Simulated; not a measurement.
# Ge2Ru2Yb, r2SCAN +U: a self-consistent calculation at fixed positions

Program: an electronic-structure code (development build), plane waves with its own PAW datasets. The cell is strained, with displaced atoms. It was generated, and needn't be a real material.

## Input

Lengths are in Å, energies in eV and positions fractional. Keys for the starting density, mixing and convergence are left out.

```yaml
crystal:
  lattice:
    - [0.053155, 4.122141, 0.007698]
    - [4.210711, 0.053155, -0.139753]
    - [2.294247, 2.078708, -4.958447]
  atoms:
    - { symbol: Ge, position: [0.396778, 0.40333, 0.251987] }
    - { symbol: Ge, position: [0.653001, 0.625313, 0.714396] }
    - { symbol: Ru, position: [0.695651, 0.279991, 0.531038], spin: 2.0 }
    - { symbol: Ru, position: [0.174646, 0.78687, 0.524859], spin: 2.0 }
    - { symbol: Yb, position: [0.03082, 0.990313, 0.012839], spin: 1.0 }
kpoints:
  mp_grid: { grid: [5, 5, 4], shift: [0.5, 0.0, 0.0] }
magnetization:
  spin_polarized: true
scf:
  occupations: { method: fermi_dirac }
hamiltonian:
  pseudopotentials: { kind: paw }
  xc: r2scan
  hubbard:
    projectors: all-electron-ortho-atomic
    sites: [{ species: Ru, l: d, u_eff: 1.35 }]
basis:
  ecutwfc: 500
```

## Result

- Free energy: -34191.1111 eV per cell, -6838.2222 eV per atom (its zero depends on the PAW datasets)
- Energy extrapolated to zero smearing: -34191.0297 eV per cell
- Valence electrons: 84
- k-points at the start of the run: 51
- Spin: collinear
- Total spin moment of the cell: about 0.3 μB

Electrons near each atom are the smooth valence density's integral over a sphere (radii in Å: Ge 1.40, Ru 1.40, Yb 1.40). The spheres may overlap, only waves up to 11 Å⁻¹ are summed, and the values aren't ionic charges. The spin moments are the program's own, from other spheres that don't overlap.

| Atom | Electrons | Spin moment, μB |
|---|---|---|
| Ge 1 | 13.47 | 0.00 |
| Ge 2 | 14.46 | 0.00 |
| Ru 3 | 15.72 | 0.01 |
| Ru 4 | 15.78 | 0.01 |
| Yb 5 | 22.04 | 0.26 |

Long-wave Fourier components of the smooth valence density, as its integral over the cell times exp(-iG·r), in electrons:

| h k l | d, Å | Re | Im |
|---|---|---|---|
| 0 0 1 | 4.884 | -8.56 | 2.69 |
| 0 1 1 | 3.957 | 6.68 | -0.52 |
| 1 0 0 | 3.804 | 4.68 | -0.65 |
| 1 0 1 | 3.790 | 2.07 | -4.80 |
| 0 1 0 | 3.771 | 2.30 | 2.55 |
| 1 1 1 | 2.981 | 15.4 | -6.60 |
| 1 -1 0 | 2.905 | 19.2 | -16.4 |
| 0 1 2 | 2.661 | 30.9 | 0.59 |
| 1 1 2 | 2.595 | 25.5 | -6.69 |
| 1 0 -1 | 2.561 | 27.5 | -5.74 |
| 1 -1 -1 | 2.553 | 22.1 | 9.88 |
| 1 0 2 | 2.549 | 30.3 | -4.21 |
| 1 1 0 | 2.497 | 31.2 | 0.94 |
| 0 1 -1 | 2.495 | 26.0 | -0.36 |

This state isn't known to be the ground state.
